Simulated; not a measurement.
# Al, PBE: a self-consistent calculation at fixed positions

Program: an electronic-structure code (development build), plane waves with its own PAW datasets. The system is an isolated atom, molecule or cluster in a periodic box.

## Input

Lengths are in Å, energies in eV and positions fractional. Keys for the starting density, mixing and convergence are left out.

```yaml
crystal:
  lattice:
    - [5.251712, 0.0, 0.0]
    - [0.0, 8.963859, 0.0]
    - [0.0, 0.0, 5.634748]
  atoms:
    - { symbol: Al, position: [0.996983, 0.275754, 0.989775] }
kpoints:
  mp_grid: { grid: [1, 1, 1], shift: [0.0, 0.0, 0.0] }
magnetization:
  spin_polarized: false
scf:
  occupations: { method: fermi_dirac }
  lower_state_search: "off"
hamiltonian:
  pseudopotentials: { kind: paw }
  xc: pbe
basis:
  ecutwfc: 420
```

## Result

- Free energy: -534.3578 eV per cell, -534.3578 eV per atom (its zero depends on the PAW datasets)
- Energy extrapolated to zero smearing: -534.2836 eV per cell
- Valence electrons: 3
- k-points at the start of the run: 1
- Spin: not polarised

Electrons near each atom are the smooth valence density's integral over a sphere (radii in Å: Al 1.40). The spheres may overlap, only waves up to 11 Å⁻¹ are summed, and the values aren't ionic charges.

| Atom | Electrons |
|---|---|
| Al 1 | 1.48 |

Long-wave Fourier components of the smooth valence density, as its integral over the cell times exp(-iG·r), in electrons:

| h k l | d, Å | Re | Im |
|---|---|---|---|
| 0 1 0 | 8.964 | -0.36 | -2.20 |
| 0 0 1 | 5.635 | 1.82 | 0.12 |
| 1 0 0 | 5.252 | 1.67 | 0.03 |
| 0 1 1 | 4.771 | -0.14 | -1.40 |
| 0 1 -1 | 4.771 | -0.32 | -1.37 |
| 1 1 0 | 4.531 | -0.18 | -1.28 |
| 1 -1 0 | 4.531 | -0.23 | 1.27 |
| 0 2 0 | 4.482 | -0.85 | 0.28 |
| 1 0 1 | 3.842 | 1.06 | 0.09 |
| 1 0 -1 | 3.842 | 1.06 | -0.05 |
| 1 1 1 | 3.531 | -0.07 | -0.83 |
| 1 1 -1 | 3.531 | -0.17 | -0.81 |
| 1 -1 1 | 3.531 | -0.20 | 0.81 |
| 1 -1 -1 | 3.531 | -0.10 | 0.82 |

This state isn't known to be the ground state.
